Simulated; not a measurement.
# Tb2Cu2Sb4, a composed functional: a self-consistent calculation at fixed positions

Program: an electronic-structure code (development build), plane waves with its own PAW datasets. The cell is disordered. It was generated, and needn't be a real material.

## Input

Lengths are in Å, energies in eV and positions fractional. Keys for the starting density, mixing and convergence are left out.

```yaml
crystal:
  lattice:
    - [5.679317, 0.027743, -0.19845]
    - [-0.570321, 6.472039, 0.062054]
    - [2.266923, -0.513473, 5.288421]
  atoms:
    - { symbol: Tb, position: [0.539174, 0.355866, 0.806781] }
    - { symbol: Tb, position: [0.889789, 0.564618, 0.160128] }
    - { symbol: Cu, position: [0.897271, 0.150676, 0.343277] }
    - { symbol: Cu, position: [0.239386, 0.620338, 0.632766] }
    - { symbol: Sb, position: [0.501381, 0.895964, 0.317463] }
    - { symbol: Sb, position: [0.359345, 0.279516, 0.351956] }
    - { symbol: Sb, position: [0.869452, 0.850762, 0.636317] }
    - { symbol: Sb, position: [0.181606, 0.967784, 0.918361] }
kpoints:
  mp_grid: { grid: [4, 3, 4], shift: [0.0, 0.0, 0.0] }
magnetization:
  spin_polarized: false
scf:
  occupations: { method: fermi_dirac }
  lower_state_search: "off"
hamiltonian:
  pseudopotentials: { kind: paw }
  xc:
    exchange: { pbe: { weight: 1.0, kappa: 0.917, mu: 0.2446 } }
    correlation: pbesol
basis:
  ecutwfc: 420
```

## Result

- Free energy: -59327.1356 eV per cell, -7415.8920 eV per atom (its zero depends on the PAW datasets)
- Energy extrapolated to zero smearing: -59326.3054 eV per cell
- Valence electrons: 136
- k-points at the start of the run: 26
- Spin: not polarised

Electrons near each atom are the smooth valence density's integral over a sphere (radii in Å: Tb 1.40, Cu 1.40, Sb 1.40). The spheres may overlap, only waves up to 11 Å⁻¹ are summed, and the values aren't ionic charges.

| Atom | Electrons |
|---|---|
| Tb 1 | 16.90 |
| Tb 2 | 16.93 |
| Cu 3 | 18.58 |
| Cu 4 | 18.62 |
| Sb 5 | 13.18 |
| Sb 6 | 13.32 |
| Sb 7 | 13.20 |
| Sb 8 | 13.24 |

Long-wave Fourier components of the smooth valence density, as its integral over the cell times exp(-iG·r), in electrons:

| h k l | d, Å | Re | Im |
|---|---|---|---|
| 0 1 0 | 6.448 | 0.49 | -0.46 |
| 0 0 1 | 5.368 | -17.1 | -5.90 |
| 1 0 0 | 5.297 | 5.21 | -4.61 |
| 1 0 1 | 4.690 | 18.4 | -6.21 |
| 0 1 -1 | 4.323 | 10.2 | 8.86 |
| 1 -1 0 | 4.187 | 1.62 | -8.93 |
| 1 -1 1 | 4.029 | 14.4 | -23.9 |
| 1 1 0 | 4.005 | 12.1 | 16.1 |
| 0 1 1 | 3.953 | -18.8 | -11.1 |
| 1 1 1 | 3.594 | -30.8 | 8.86 |
| 1 0 -1 | 3.240 | -15.7 | 10.9 |
| 0 2 0 | 3.224 | 0.91 | -1.09 |
| 1 1 -1 | 2.927 | 18.8 | -42.9 |
| 0 2 -1 | 2.882 | 33.1 | 7.14 |

This state isn't known to be the ground state.
